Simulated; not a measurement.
# Er6Ge4Ni2Al6, PBE: a self-consistent calculation at fixed positions

Program: an electronic-structure code (development build), plane waves with its own PAW datasets. The cell is a slab in vacuum. It was generated, and needn't be a real material.

## Input

Lengths are in Å, energies in eV and positions fractional. Keys for the starting density, mixing and convergence are left out.

```yaml
crystal:
  lattice:
    - [6.75773, 0.0, 0.0]
    - [-0.178165, -4.201267, 0.0]
    - [0.0, 0.0, 20.103307]
  atoms:
    - { symbol: Er, position: [0.727368, 0.512229, 0.149285] }
    - { symbol: Er, position: [0.226379, 0.438213, 0.444307] }
    - { symbol: Er, position: [0.361176, 0.452422, 0.036271] }
    - { symbol: Er, position: [0.81587, 0.531682, 0.327715] }
    - { symbol: Er, position: [0.216006, 0.457182, 0.21156] }
    - { symbol: Er, position: [0.706499, 0.484731, 0.50777] }
    - { symbol: Ge, position: [0.415439, 0.934886, 0.13638] }
    - { symbol: Ge, position: [0.92865, 0.962404, 0.429628] }
    - { symbol: Ge, position: [0.943229, 0.998373, 0.237465] }
    - { symbol: Ge, position: [0.44517, 0.965256, 0.53057] }
    - { symbol: Ni, position: [0.944308, 0.482934, 0.033866] }
    - { symbol: Ni, position: [0.429885, 0.470592, 0.341342] }
    - { symbol: Al, position: [0.69855, 0.005056, 0.036989] }
    - { symbol: Al, position: [0.198734, 0.011205, 0.332299] }
    - { symbol: Al, position: [0.055638, 0.000831, 0.095581] }
    - { symbol: Al, position: [0.57967, 0.947858, 0.400776] }
    - { symbol: Al, position: [0.539277, 0.001616, 0.25467] }
    - { symbol: Al, position: [0.024746, 0.929619, 0.545942] }
kpoints:
  mp_grid: { grid: [3, 4, 1], shift: [0.5, 0.5, 0.0] }
magnetization:
  spin_polarized: false
scf:
  occupations: { method: fermi_dirac }
  lower_state_search: "off"
hamiltonian:
  pseudopotentials: { kind: paw }
  xc: pbe
basis:
  ecutwfc: 420
```

## Result

- Free energy: -104606.0646 eV per cell, -5811.4480 eV per atom (its zero depends on the PAW datasets)
- Energy extrapolated to zero smearing: -104604.3812 eV per cell
- Valence electrons: 242
- k-points at the start of the run: 6
- Spin: not polarised

Electrons near each atom are the smooth valence density's integral over a sphere (radii in Å: Er 1.40, Ge 1.40, Ni 1.38, Al 1.40). The spheres may overlap, only waves up to 11 Å⁻¹ are summed, and the values aren't ionic charges.

| Atom | Electrons |
|---|---|
| Er 1 | 20.11 |
| Er 2 | 20.16 |
| Er 3 | 20.04 |
| Er 4 | 20.16 |
| Er 5 | 20.14 |
| Er 6 | 20.09 |
| Ge 7 | 13.23 |
| Ge 8 | 13.31 |
| Ge 9 | 13.18 |
| Ge 10 | 12.91 |
| Ni 11 | 17.48 |
| Ni 12 | 17.81 |
| Al 13 | 2.03 |
| Al 14 | 2.24 |
| Al 15 | 2.15 |
| Al 16 | 2.28 |
| Al 17 | 2.11 |
| Al 18 | 1.94 |

Long-wave Fourier components of the smooth valence density, as its integral over the cell times exp(-iG·r), in electrons:

| h k l | d, Å | Re | Im |
|---|---|---|---|
| 0 0 1 | 20.103 | -22.8 | -124 |
| 0 0 2 | 10.052 | 36.0 | -11.7 |
| 1 0 0 | 6.752 | -4.60 | 1.09 |
| 0 0 3 | 6.701 | -20.9 | -30.7 |
| 1 0 1 | 6.400 | 4.44 | -16.3 |
| 1 0 -1 | 6.400 | 5.75 | -3.64 |
| 1 0 2 | 5.605 | -11.3 | 10.9 |
| 1 0 -2 | 5.605 | -12.2 | -15.0 |
| 0 0 4 | 5.026 | 27.1 | -9.83 |
| 1 0 3 | 4.756 | 3.89 | -1.89 |
| 1 0 -3 | 4.756 | 16.9 | -5.57 |
| 0 1 0 | 4.201 | -80.0 | -7.06 |
| 0 1 1 | 4.112 | -12.6 | 42.0 |
| 0 1 -1 | 4.112 | -8.04 | -45.7 |

This state isn't known to be the ground state.
